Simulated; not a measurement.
# BiO2Rb2, r2SCAN: a self-consistent calculation at fixed positions

Program: an electronic-structure code (development build), plane waves with its own PAW datasets. The cell is a known structure type with other elements put in, then strained and with its atoms displaced. It was generated, and needn't be a real material.

## Input

Lengths are in Å, energies in eV and positions fractional. Keys for the starting density, mixing and convergence are left out.

```yaml
crystal:
  lattice:
    - [0.020052, 4.063149, 0.002302]
    - [4.070712, 0.020052, 0.005285]
    - [2.036291, 2.037641, -6.995617]
  atoms:
    - { symbol: Bi, position: [0.968611, 0.012453, 0.990947] }
    - { symbol: O, position: [0.122058, 0.121296, 0.725288] }
    - { symbol: O, position: [0.858796, 0.860383, 0.293854] }
    - { symbol: Rb, position: [0.349468, 0.340526, 0.338098] }
    - { symbol: Rb, position: [0.654069, 0.703182, 0.665794] }
kpoints:
  mp_grid: { grid: [5, 5, 3], shift: [0.0, 0.5, 0.0] }
magnetization:
  spin_polarized: false
scf:
  occupations: { method: fermi_dirac }
  lower_state_search: "off"
hamiltonian:
  pseudopotentials: { kind: paw }
  xc: r2scan
basis:
  ecutwfc: 500
```

## Result

- Free energy: -20103.0356 eV per cell, -4020.6071 eV per atom (its zero depends on the PAW datasets)
- Energy extrapolated to zero smearing: -20103.0010 eV per cell
- Valence electrons: 45
- k-points at the start of the run: 38
- Spin: not polarised

Electrons near each atom are the smooth valence density's integral over a sphere (radii in Å: Bi 1.40, O 0.95, Rb 1.40). The spheres may overlap, only waves up to 11 Å⁻¹ are summed, and the values aren't ionic charges.

| Atom | Electrons |
|---|---|
| Bi 1 | 13.13 |
| O 2 | 5.76 |
| O 3 | 5.60 |
| Rb 4 | 7.52 |
| Rb 5 | 7.53 |

Long-wave Fourier components of the smooth valence density, as its integral over the cell times exp(-iG·r), in electrons:

| h k l | d, Å | Re | Im |
|---|---|---|---|
| 0 0 1 | 6.999 | 2.69 | 0.90 |
| 0 1 0 | 3.911 | 12.4 | 0.27 |
| 0 1 1 | 3.906 | 9.67 | 0.66 |
| 1 0 0 | 3.903 | 10.4 | 2.48 |
| 1 0 1 | 3.901 | 11.1 | 2.60 |
| 0 0 2 | 3.500 | -4.68 | 2.23 |
| 0 1 -1 | 3.071 | 8.51 | -3.08 |
| 1 0 -1 | 3.066 | 8.51 | 0.27 |
| 0 1 2 | 3.063 | 7.87 | -0.62 |
| 1 0 2 | 3.062 | 7.57 | 2.68 |
| 1 1 1 | 2.890 | 24.0 | 0.56 |
| 1 -1 0 | 2.862 | 23.6 | 3.03 |
| 1 1 0 | 2.674 | 2.60 | 1.24 |
| 1 1 2 | 2.669 | 0.01 | 2.27 |

This state isn't known to be the ground state.
